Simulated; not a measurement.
# C2S4, PBE: a self-consistent calculation at fixed positions

Program: an electronic-structure code (development build), plane waves with its own PAW datasets. The cell matches entry 1506830 of the Crystallography Open Database, at 1.044 times its volume per atom.

## Input

Lengths are in Å, energies in eV and positions fractional. Keys for the starting density, mixing and convergence are left out.

```yaml
crystal:
  lattice:
    - [2.949701, 2.645165, 0.0]
    - [2.949701, -2.645165, 0.0]
    - [0.0, 0.0, -8.162526]
  atoms:
    - { symbol: C, position: [0.0, 0.0, 0.0] }
    - { symbol: C, position: [0.5, 0.5, 0.5] }
    - { symbol: S, position: [0.2237, 0.7763, 0.8732] }
    - { symbol: S, position: [0.2763, 0.7237, 0.3732] }
    - { symbol: S, position: [0.7763, 0.2237, 0.1268] }
    - { symbol: S, position: [0.7237, 0.2763, 0.6268] }
kpoints:
  mp_grid: { grid: [5, 5, 3], shift: [0.0, 0.0, 0.5] }
magnetization:
  spin_polarized: false
scf:
  occupations: { method: fermi_dirac }
  lower_state_search: "off"
hamiltonian:
  pseudopotentials: { kind: paw }
  xc: pbe
basis:
  ecutwfc: 420
```

## Result

- Free energy: -4107.7982 eV per cell, -684.6330 eV per atom (its zero depends on the PAW datasets)
- Energy extrapolated to zero smearing: -4107.7982 eV per cell
- Valence electrons: 32
- k-points at the start of the run: 18
- Spin: not polarised

Electrons near each atom are the smooth valence density's integral over a sphere (radii in Å: C 1.06, S 1.32). The spheres may overlap, only waves up to 11 Å⁻¹ are summed, and the values aren't ionic charges.

| Atom | Electrons |
|---|---|
| C 1 | 4.25 |
| C 2 | 4.25 |
| S 3 | 5.66 |
| S 4 | 5.66 |
| S 5 | 5.66 |
| S 6 | 5.66 |

Long-wave Fourier components of the smooth valence density, as its integral over the cell times exp(-iG·r), in electrons:

| h k l | d, Å | Re | Im |
|---|---|---|---|
| 0 0 2 | 4.081 | 5.59 | 0.00 |
| 0 1 1 | 3.547 | 6.77 | 0.00 |
| 0 1 -1 | 3.547 | 6.77 | 0.00 |
| 1 0 1 | 3.547 | 6.77 | 0.00 |
| 1 0 -1 | 3.547 | 6.77 | 0.00 |
| 1 1 0 | 2.950 | 14.2 | 0.00 |
| 0 1 2 | 2.834 | -9.14 | 0.00 |
| 0 1 -2 | 2.834 | 9.14 | 0.00 |
| 1 0 2 | 2.834 | 9.14 | 0.00 |
| 1 0 -2 | 2.834 | -9.14 | 0.00 |
| 1 -1 0 | 2.645 | -3.75 | 0.00 |
| 1 -1 1 | 2.516 | 2.00 | 0.00 |
| 1 -1 -1 | 2.516 | -2.00 | 0.00 |
| 1 1 2 | 2.391 | 3.38 | 0.00 |

This state isn't known to be the ground state.
